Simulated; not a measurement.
# Pd2Na3Bi, PBE: a self-consistent calculation at fixed positions

Program: an electronic-structure code (development build), plane waves with its own PAW datasets. The cell is a crystal's, with a point defect. It was generated, and needn't be a real material.

## Input

Lengths are in Å, energies in eV and positions fractional. Keys for the starting density, mixing and convergence are left out.

```yaml
crystal:
  lattice:
    - [0.12374, -0.082127, 5.314051]
    - [3.842151, -3.675417, 2.795283]
    - [3.612311, 3.569317, -2.629079]
  atoms:
    - { symbol: Pd, position: [0.200207, 0.022012, 0.958976] }
    - { symbol: Pd, position: [0.716779, 0.041035, 0.999093] }
    - { symbol: Na, position: [0.6632, 0.509419, 0.814288] }
    - { symbol: Na, position: [0.127621, 0.179917, 0.4798] }
    - { symbol: Bi, position: [0.2926, 0.49718, 0.166648] }
    - { symbol: Na, position: [0.807569, 0.833165, 0.490831] }
kpoints:
  mp_grid: { grid: [4, 4, 4], shift: [0.0, 0.5, 0.0] }
magnetization:
  spin_polarized: false
scf:
  occupations: { method: fermi_dirac }
  lower_state_search: "off"
hamiltonian:
  pseudopotentials: { kind: paw }
  xc: pbe
basis:
  ecutwfc: 420
```

## Result

- Free energy: -30802.7274 eV per cell, -5133.7879 eV per atom (its zero depends on the PAW datasets)
- Energy extrapolated to zero smearing: -30802.7018 eV per cell
- Valence electrons: 78
- k-points at the start of the run: 32
- Spin: not polarised

Electrons near each atom are the smooth valence density's integral over a sphere (radii in Å: Pd 1.40, Na 1.40, Bi 1.40). The spheres may overlap, only waves up to 11 Å⁻¹ are summed, and the values aren't ionic charges.

| Atom | Electrons |
|---|---|
| Pd 1 | 17.22 |
| Pd 2 | 17.22 |
| Na 3 | 8.35 |
| Na 4 | 8.32 |
| Bi 5 | 12.82 |
| Na 6 | 8.28 |

Long-wave Fourier components of the smooth valence density, as its integral over the cell times exp(-iG·r), in electrons:

| h k l | d, Å | Re | Im |
|---|---|---|---|
| 0 1 0 | 5.234 | 18.0 | -6.18 |
| 0 0 1 | 5.090 | 23.7 | -0.35 |
| 1 1 0 | 4.417 | 2.07 | 2.80 |
| 1 1 -1 | 4.326 | -4.91 | 2.20 |
| 1 0 -1 | 4.234 | 2.18 | -2.55 |
| 1 0 0 | 4.204 | 2.61 | -1.78 |
| 0 1 1 | 3.723 | 11.2 | -0.22 |
| 0 1 -1 | 3.579 | 11.8 | -9.22 |
| 1 2 0 | 2.900 | -13.7 | -3.57 |
| 1 2 -1 | 2.839 | 23.7 | -0.19 |
| 1 1 1 | 2.814 | 24.4 | 4.96 |
| 1 -1 -1 | 2.761 | -23.8 | -3.14 |
| 1 0 -2 | 2.750 | 14.8 | 0.56 |
| 1 1 -2 | 2.744 | -23.0 | 0.57 |

This state isn't known to be the ground state.
